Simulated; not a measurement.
# O6B2Tl6, r2SCAN: a self-consistent calculation at fixed positions

Program: an electronic-structure code (development build), plane waves with its own PAW datasets. The cell is strained, with displaced atoms. It was generated, and needn't be a real material.

## Input

Lengths are in Å, energies in eV and positions fractional. Keys for the starting density, mixing and convergence are left out.

```yaml
crystal:
  lattice:
    - [9.381673, -0.13639, -0.32431]
    - [-4.808954, 8.111789, 0.155481]
    - [-0.131997, -0.003137, 3.868247]
  atoms:
    - { symbol: O, position: [0.557443, 0.156264, 0.253634] }
    - { symbol: O, position: [0.414871, 0.565787, 0.746412] }
    - { symbol: O, position: [0.844548, 0.411771, 0.22736] }
    - { symbol: O, position: [0.428348, 0.836624, 0.756385] }
    - { symbol: O, position: [0.591497, 0.434837, 0.231759] }
    - { symbol: O, position: [0.150523, 0.581713, 0.766625] }
    - { symbol: B, position: [0.681259, 0.33579, 0.266235] }
    - { symbol: B, position: [0.336699, 0.665155, 0.763596] }
    - { symbol: Tl, position: [0.298911, 0.354873, 0.2196] }
    - { symbol: Tl, position: [0.937799, 0.294014, 0.75011] }
    - { symbol: Tl, position: [0.653238, 0.939379, 0.257463] }
    - { symbol: Tl, position: [0.712099, 0.637693, 0.725087] }
    - { symbol: Tl, position: [0.064149, 0.71142, 0.24556] }
    - { symbol: Tl, position: [0.348049, 0.059364, 0.75731] }
kpoints:
  mp_grid: { grid: [3, 3, 5], shift: [0.0, 0.5, 0.0] }
magnetization:
  spin_polarized: false
scf:
  occupations: { method: fermi_dirac, width: 0.1155 }
  lower_state_search: "off"
hamiltonian:
  pseudopotentials: { kind: paw }
  xc: r2scan
basis:
  ecutwfc: 500
```

## Result

- Free energy: -72479.7787 eV per cell, -5177.1270 eV per atom (its zero depends on the PAW datasets)
- Energy extrapolated to zero smearing: -72479.7786 eV per cell
- Valence electrons: 120
- k-points at the start of the run: 23
- Spin: not polarised

Electrons near each atom are the smooth valence density's integral over a sphere (radii in Å: O 0.95, B 1.15, Tl 1.40). The spheres may overlap, only waves up to 11 Å⁻¹ are summed, and the values aren't ionic charges.

| Atom | Electrons |
|---|---|
| O 1 | 5.73 |
| O 2 | 5.74 |
| O 3 | 5.87 |
| O 4 | 5.81 |
| O 5 | 5.70 |
| O 6 | 5.73 |
| B 7 | 4.61 |
| B 8 | 4.53 |
| Tl 9 | 11.18 |
| Tl 10 | 11.18 |
| Tl 11 | 11.14 |
| Tl 12 | 11.17 |
| Tl 13 | 11.16 |
| Tl 14 | 11.16 |

Long-wave Fourier components of the smooth valence density, as the integral over the cell of the density times exp(-iG·r), in electrons:

| h k l | d, Å | Re | Im |
|---|---|---|---|
| 1 -1 0 | 8.196 | -14.6 | -1.50 |
| 0 1 0 | 8.041 | -16.0 | -0.18 |
| 1 0 0 | 7.990 | -14.5 | 0.07 |
| 1 -2 0 | 4.712 | -13.5 | 0.59 |
| 2 -1 0 | 4.681 | -15.1 | 0.14 |
| 1 1 0 | 4.594 | -12.6 | -0.51 |
| 2 -2 0 | 4.098 | -3.14 | -0.92 |
| 0 2 0 | 4.021 | -0.24 | 0.40 |
| 2 0 0 | 3.995 | -2.60 | 1.46 |
| 0 0 1 | 3.861 | 2.31 | 0.12 |
| 1 -1 -1 | 3.575 | 10.5 | 0.38 |
| 1 0 -1 | 3.562 | -11.2 | -3.76 |
| 0 1 -1 | 3.485 | 9.06 | -1.26 |
| 0 1 1 | 3.477 | -12.3 | -2.95 |

This state isn't known to be the ground state.
